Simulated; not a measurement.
# Pd2Cd6, PBE: a self-consistent calculation at fixed positions

Program: an electronic-structure code (development build), plane waves with its own PAW datasets. The cell is a known structure type with other elements put in, then strained and with its atoms displaced. It was generated, and needn't be a real material.

## Input

Lengths are in Å, energies in eV and positions fractional. Keys for the starting density, mixing and convergence are left out.

```yaml
crystal:
  lattice:
    - [0.00674, 4.33189, 0.002332]
    - [4.282097, 0.00674, -0.006354]
    - [2.157527, 2.164504, -8.826597]
  atoms:
    - { symbol: Pd, position: [0.154423, 0.112205, 0.751271] }
    - { symbol: Pd, position: [0.811395, 0.896694, 0.227014] }
    - { symbol: Cd, position: [0.543961, 0.947356, 0.054802] }
    - { symbol: Cd, position: [0.080923, 0.557832, 0.938915] }
    - { symbol: Cd, position: [0.661194, 0.213988, 0.525521] }
    - { symbol: Cd, position: [0.196625, 0.730339, 0.515063] }
    - { symbol: Cd, position: [0.568577, 0.598952, 0.729562] }
    - { symbol: Cd, position: [0.404309, 0.422245, 0.243274] }
kpoints:
  mp_grid: { grid: [4, 4, 2], shift: [0.5, 0.0, 0.0] }
magnetization:
  spin_polarized: false
scf:
  occupations: { method: cold, width: 0.0308 }
  lower_state_search: "off"
hamiltonian:
  pseudopotentials: { kind: paw }
  xc: pbe
basis:
  ecutwfc: 420
```

## Result

- Free energy: -63470.3420 eV per cell, -7933.7927 eV per atom (its zero depends on the PAW datasets)
- Energy extrapolated to zero smearing: -63470.3420 eV per cell
- Valence electrons: 156
- k-points at the start of the run: 16
- Spin: not polarised

Electrons near each atom are the smooth valence density's integral over a sphere (radii in Å: Pd 1.40, Cd 1.40). The spheres may overlap, only waves up to 11 Å⁻¹ are summed, and the values aren't ionic charges.

| Atom | Electrons |
|---|---|
| Pd 1 | 17.31 |
| Pd 2 | 17.48 |
| Cd 3 | 19.17 |
| Cd 4 | 18.85 |
| Cd 5 | 18.82 |
| Cd 6 | 18.74 |
| Cd 7 | 18.93 |
| Cd 8 | 18.83 |

Long-wave Fourier components of the smooth valence density, as its integral over the cell times exp(-iG·r), in electrons:

| h k l | d, Å | Re | Im |
|---|---|---|---|
| 0 0 1 | 8.825 | -1.20 | 5.55 |
| 0 0 2 | 4.412 | -4.80 | -16.8 |
| 1 0 0 | 4.208 | -19.0 | -5.90 |
| 1 0 1 | 4.206 | 16.7 | 10.2 |
| 0 1 1 | 4.164 | 3.26 | -0.04 |
| 0 1 0 | 4.159 | -3.08 | 12.3 |
| 1 0 -1 | 3.490 | -8.21 | -11.0 |
| 1 0 2 | 3.486 | 22.1 | 20.3 |
| 0 1 2 | 3.467 | 8.50 | -10.1 |
| 0 1 -1 | 3.457 | 0.09 | 17.3 |
| 1 1 1 | 3.050 | -3.03 | 3.28 |
| 1 -1 0 | 3.041 | -2.34 | 9.50 |
| 0 0 3 | 2.942 | -14.2 | 10.4 |
| 1 1 2 | 2.884 | -6.08 | 17.3 |

This state isn't known to be the ground state.
